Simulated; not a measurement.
# TiP, r2SCAN: a self-consistent calculation at fixed positions

Program: an electronic-structure code (development build), plane waves with its own PAW datasets. The cell is a known structure type with other elements put in, at an estimated volume. It was generated, and needn't be a real material.

## Input

Lengths are in Å, energies in eV and positions fractional. Keys for the starting density, mixing and convergence are left out.

```yaml
crystal:
  lattice:
    - [0.0, 2.58844657, 2.58844657]
    - [2.58844657, 0.0, 2.58844657]
    - [2.58844657, 2.58844657, 0.0]
  atoms:
    - { symbol: Ti, position: [0.0, 0.0, 0.0], spin: 1.0 }
    - { symbol: P, position: [0.5, 0.5, 0.5] }
kpoints:
  mp_grid: { grid: [6, 6, 6], shift: [0.0, 0.0, 0.0] }
magnetization:
  spin_polarized: true
scf:
  occupations: { method: fermi_dirac }
hamiltonian:
  pseudopotentials: { kind: paw }
  xc: r2scan
basis:
  ecutwfc: 500
```

## Result

- Free energy: -3265.8501 eV per cell, -1632.9251 eV per atom (its zero depends on the PAW datasets)
- Energy extrapolated to zero smearing: -3265.8251 eV per cell
- Valence electrons: 17
- k-points at the start of the run: 16
- Spin: collinear, with every site's spin moment under 0.01 μB

Electrons near each atom are the smooth valence density's integral over a sphere (radii in Å: Ti 1.40, P 1.39). The spheres may overlap, only waves up to 11 Å⁻¹ are summed, and the values aren't ionic charges.

| Atom | Electrons |
|---|---|
| Ti 1 | 10.80 |
| P 2 | 4.71 |

Long-wave Fourier components of the smooth valence density, as the integral over the cell of the density times exp(-iG·r), in electrons:

| h k l | d, Å | Re | Im |
|---|---|---|---|
| 0 0 1 | 2.989 | 5.40 | 0.00 |
| 0 1 0 | 2.989 | 5.40 | 0.00 |
| 1 0 0 | 2.989 | 5.40 | 0.00 |
| 1 1 1 | 2.989 | 5.40 | 0.00 |
| 0 1 1 | 2.588 | 7.55 | 0.00 |
| 1 0 1 | 2.588 | 7.55 | 0.00 |
| 1 1 0 | 2.588 | 7.55 | 0.00 |
| 0 1 -1 | 1.830 | 4.33 | 0.00 |
| 1 0 -1 | 1.830 | 4.33 | 0.00 |
| 1 1 2 | 1.830 | 4.33 | 0.00 |
| 1 -1 0 | 1.830 | 4.33 | 0.00 |
| 1 2 1 | 1.830 | 4.33 | 0.00 |
| 2 1 1 | 1.830 | 4.33 | 0.00 |
| 0 1 2 | 1.561 | 3.47 | 0.00 |

This state isn't known to be the ground state.
